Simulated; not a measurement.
# Cs2TiCaF6, r2SCAN: a self-consistent calculation at fixed positions

Program: an electronic-structure code (development build), plane waves with its own PAW datasets. The cell is a known structure type with other elements put in, then strained and with its atoms displaced. It was generated, and needn't be a real material.

## Input

Lengths are in Å, energies in eV and positions fractional. Keys for the starting density, mixing and convergence are left out.

```yaml
crystal:
  lattice:
    - [-0.050971, 4.506382, 4.565344]
    - [4.438361, -0.012365, 4.526739]
    - [4.448698, 4.478114, -0.022702]
  atoms:
    - { symbol: Cs, position: [0.226606, 0.23831, 0.261695] }
    - { symbol: Cs, position: [0.755516, 0.745897, 0.757404] }
    - { symbol: Ti, position: [0.005044, 0.995417, 0.975051] }
    - { symbol: Ca, position: [0.503938, 0.517663, 0.478742] }
    - { symbol: F, position: [0.772767, 0.226344, 0.223715] }
    - { symbol: F, position: [0.221549, 0.7769, 0.222618] }
    - { symbol: F, position: [0.224026, 0.77854, 0.792517] }
    - { symbol: F, position: [0.777886, 0.223545, 0.793497] }
    - { symbol: F, position: [0.257564, 0.199117, 0.773926] }
    - { symbol: F, position: [0.769769, 0.781841, 0.220608] }
kpoints:
  mp_grid: { grid: [4, 4, 4], shift: [0.5, 0.0, 0.5] }
magnetization:
  spin_polarized: false
scf:
  occupations: { method: fermi_dirac }
  lower_state_search: "off"
hamiltonian:
  pseudopotentials: { kind: paw }
  xc: r2scan
basis:
  ecutwfc: 500
```

## Result

- Free energy: -20570.4679 eV per cell, -2057.0468 eV per atom (its zero depends on the PAW datasets)
- Energy extrapolated to zero smearing: -20570.3117 eV per cell
- Valence electrons: 82
- k-points at the start of the run: 32
- Spin: not polarised

Electrons near each atom are the smooth valence density's integral over a sphere (radii in Å: Cs 1.40, Ti 1.40, Ca 1.40, F 0.96). The spheres may overlap, only waves up to 11 Å⁻¹ are summed, and the values aren't ionic charges.

| Atom | Electrons |
|---|---|
| Cs 1 | 6.70 |
| Cs 2 | 6.70 |
| Ti 3 | 11.86 |
| Ca 4 | 8.37 |
| F 5 | 6.73 |
| F 6 | 6.74 |
| F 7 | 6.80 |
| F 8 | 6.78 |
| F 9 | 6.73 |
| F 10 | 6.74 |

Long-wave Fourier components of the smooth valence density, as its integral over the cell times exp(-iG·r), in electrons:

| h k l | d, Å | Re | Im |
|---|---|---|---|
| 1 0 0 | 5.251 | 7.94 | -0.06 |
| 0 0 1 | 5.207 | 9.73 | 0.17 |
| 0 1 0 | 5.191 | 10.1 | 1.28 |
| 1 1 1 | 5.172 | 8.40 | 1.00 |
| 1 1 0 | 4.557 | 19.2 | -1.88 |
| 1 0 1 | 4.498 | 19.5 | 1.16 |
| 0 1 1 | 4.469 | 19.3 | 3.07 |
| 1 0 -1 | 3.212 | 9.66 | -0.49 |
| 2 1 1 | 3.207 | 9.74 | 2.51 |
| 0 1 -1 | 3.196 | 10.4 | -2.25 |
| 1 -1 0 | 3.185 | 9.63 | -1.85 |
| 1 2 1 | 3.169 | 10.1 | 0.97 |
| 1 1 2 | 3.156 | 10.5 | 5.22 |
| 2 1 0 | 2.755 | 0.65 | 0.84 |

This state isn't known to be the ground state.
